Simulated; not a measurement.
# Li2PbSiS4, a composed functional: a self-consistent calculation at fixed positions

Program: an electronic-structure code (development build), plane waves with its own PAW datasets. The cell matches entry 2022291 of the Crystallography Open Database, at 1.008 times its volume per atom.

## Input

Lengths are in Å, energies in eV and positions fractional. Keys for the starting density, mixing and convergence are left out.

```yaml
crystal:
  lattice:
    - [-3.239602, 3.239602, 3.877064]
    - [3.239602, -3.239602, 3.877064]
    - [3.239602, 3.239602, -3.877064]
  atoms:
    - { symbol: Li, position: [0.75, 0.25, 0.5] }
    - { symbol: Li, position: [0.25, 0.75, 0.5] }
    - { symbol: Pb, position: [0.5, 0.5, 0.0] }
    - { symbol: Si, position: [0.0, 0.0, 0.0] }
    - { symbol: S, position: [0.34781, 0.34781, 0.38182] }
    - { symbol: S, position: [0.65219, 0.03401, 0.0] }
    - { symbol: S, position: [0.96599, 0.96599, 0.61818] }
    - { symbol: S, position: [0.03401, 0.65219, 0.0] }
kpoints:
  mp_grid: { grid: [2, 2, 2], shift: [0, 0, 0] }
magnetization:
  spin_polarized: false
scf:
  occupations: { method: fermi_dirac, width: 0.0342 }
hamiltonian:
  pseudopotentials: { kind: paw }
  xc: { preset: r2scan0, exx: 0.316 }
basis:
  ecutwfc: 500
```

## Result

The hybrid ran on the mesh above. Its free energy and density were then corrected to a 4×4×4 mesh, by adding the change that an r2SCAN run showed between the two meshes.

- Free energy: -16597.6808 eV per cell, -2074.7101 eV per atom (its zero depends on the PAW datasets)
- Valence electrons: 48
- k-points at the start of the run: 4
- Spin: not polarised

Electrons near each atom are the smooth valence density's integral over a sphere (radii in Å: Li 1.40, Pb 1.40, Si 1.40, S 1.32). The spheres may overlap, only waves up to 11 Å⁻¹ are summed, and the values aren't ionic charges.

| Atom | Electrons |
|---|---|
| Li 1 | 2.80 |
| Li 2 | 2.80 |
| Pb 3 | 11.72 |
| Si 4 | 4.06 |
| S 5 | 5.47 |
| S 6 | 5.47 |
| S 7 | 5.47 |
| S 8 | 5.47 |

Long-wave Fourier components of the smooth valence density, as its integral over the cell times exp(-iG·r), in electrons:

| h k l | d, Å | Re | Im |
|---|---|---|---|
| 0 1 0 | 4.972 | -4.62 | 0.00 |
| 0 1 -1 | 4.972 | -4.62 | 0.00 |
| 1 0 0 | 4.972 | -4.62 | 0.00 |
| 1 0 -1 | 4.972 | -4.62 | 0.00 |
| 1 -1 0 | 4.582 | 10.1 | 0.00 |
| 0 0 1 | 4.582 | 10.1 | 0.00 |
| 1 1 -1 | 3.877 | 0.79 | 0.00 |
| 1 -1 -1 | 3.240 | 4.08 | 0.00 |
| 1 -1 1 | 3.240 | 4.08 | 0.00 |
| 0 2 -1 | 2.960 | 11.4 | -8.39 |
| 1 1 0 | 2.960 | 11.4 | 8.39 |
| 1 1 -2 | 2.960 | 11.4 | 8.39 |
| 2 0 -1 | 2.960 | 11.4 | -8.39 |
| 0 1 1 | 2.714 | -7.36 | 4.73 |

This state isn't known to be the ground state.
